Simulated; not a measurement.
# K2Ag4P2S8, PBE: a self-consistent calculation at fixed positions

Program: an electronic-structure code (development build), plane waves with its own PAW datasets. The cell is a slab in vacuum. It was generated, and needn't be a real material.

## Input

Lengths are in Å, energies in eV and positions fractional. Keys for the starting density, mixing and convergence are left out.

```yaml
crystal:
  lattice:
    - [6.403414, 0.0, 0.0]
    - [-2.500293, 5.53224, 0.0]
    - [0.0, 0.0, 25.38561304]
  atoms:
    - { symbol: K, position: [0.538695, 0.457822, 0.31326405] }
    - { symbol: K, position: [0.903508, 0.065679, 0.51870689] }
    - { symbol: Ag, position: [0.570554, 0.421919, 0.4681341] }
    - { symbol: Ag, position: [0.965683, 0.038901, 0.67193077] }
    - { symbol: Ag, position: [0.879763, 0.106041, 0.36552735] }
    - { symbol: Ag, position: [0.278214, 0.741087, 0.56973071] }
    - { symbol: P, position: [0.230886, 0.780178, 0.41788002] }
    - { symbol: P, position: [0.613839, 0.379902, 0.62287252] }
    - { symbol: S, position: [0.398565, 0.982953, 0.48045201] }
    - { symbol: S, position: [0.772814, 0.579253, 0.68673595] }
    - { symbol: S, position: [0.206555, 0.444591, 0.42700258] }
    - { symbol: S, position: [0.592147, 0.048531, 0.6324274] }
    - { symbol: S, position: [0.884932, 0.735184, 0.40883714] }
    - { symbol: S, position: [0.294163, 0.36374, 0.61461878] }
    - { symbol: S, position: [0.423376, 0.941939, 0.35327595] }
    - { symbol: S, position: [0.810879, 0.554392, 0.55403176] }
kpoints:
  mp_grid: { grid: [3, 3, 1], shift: [0.0, 0.5, 0.0] }
magnetization:
  spin_polarized: false
scf:
  occupations: { method: fermi_dirac }
hamiltonian:
  pseudopotentials: { kind: paw }
  xc: pbe
basis:
  ecutwfc: 420
```

## Result

- Free energy: -42170.8801 eV per cell, -2635.6800 eV per atom (its zero depends on the PAW datasets)
- Energy extrapolated to zero smearing: -42170.8321 eV per cell
- Valence electrons: 152
- k-points at the start of the run: 5
- Spin: not polarised

Electrons near each atom are the smooth valence density's integral over a sphere (radii in Å: K 1.40, Ag 1.40, P 1.39, S 1.32). The spheres may overlap, only waves up to 11 Å⁻¹ are summed, and the values aren't ionic charges.

| Atom | Electrons |
|---|---|
| K 1 | 7.80 |
| K 2 | 7.84 |
| Ag 3 | 18.04 |
| Ag 4 | 17.89 |
| Ag 5 | 17.93 |
| Ag 6 | 17.93 |
| P 7 | 5.59 |
| P 8 | 5.62 |
| S 9 | 5.53 |
| S 10 | 5.41 |
| S 11 | 5.51 |
| S 12 | 5.51 |
| S 13 | 5.42 |
| S 14 | 5.47 |
| S 15 | 5.45 |
| S 16 | 5.37 |

Long-wave Fourier components of the smooth valence density, as its integral over the cell times exp(-iG·r), in electrons:

| h k l | d, Å | Re | Im |
|---|---|---|---|
| 0 0 1 | 25.386 | -113 | 5.28 |
| 0 0 2 | 12.693 | 31.9 | -2.87 |
| 0 0 3 | 8.462 | 25.4 | -4.59 |
| 0 0 4 | 6.346 | -26.9 | 7.45 |
| 1 0 0 | 5.835 | 0.92 | 11.2 |
| 1 0 1 | 5.687 | 8.25 | 7.26 |
| 1 0 -1 | 5.687 | -0.23 | -14.3 |
| 0 1 0 | 5.532 | 8.38 | -4.98 |
| 0 1 1 | 5.405 | -8.18 | 6.73 |
| 0 1 -1 | 5.405 | 5.11 | -4.94 |
| 1 0 2 | 5.302 | -25.3 | -15.8 |
| 1 0 -2 | 5.302 | -3.44 | -4.66 |
| 1 -1 0 | 5.232 | 13.4 | 4.49 |
| 1 -1 1 | 5.125 | -1.52 | 1.72 |

This state isn't known to be the ground state.
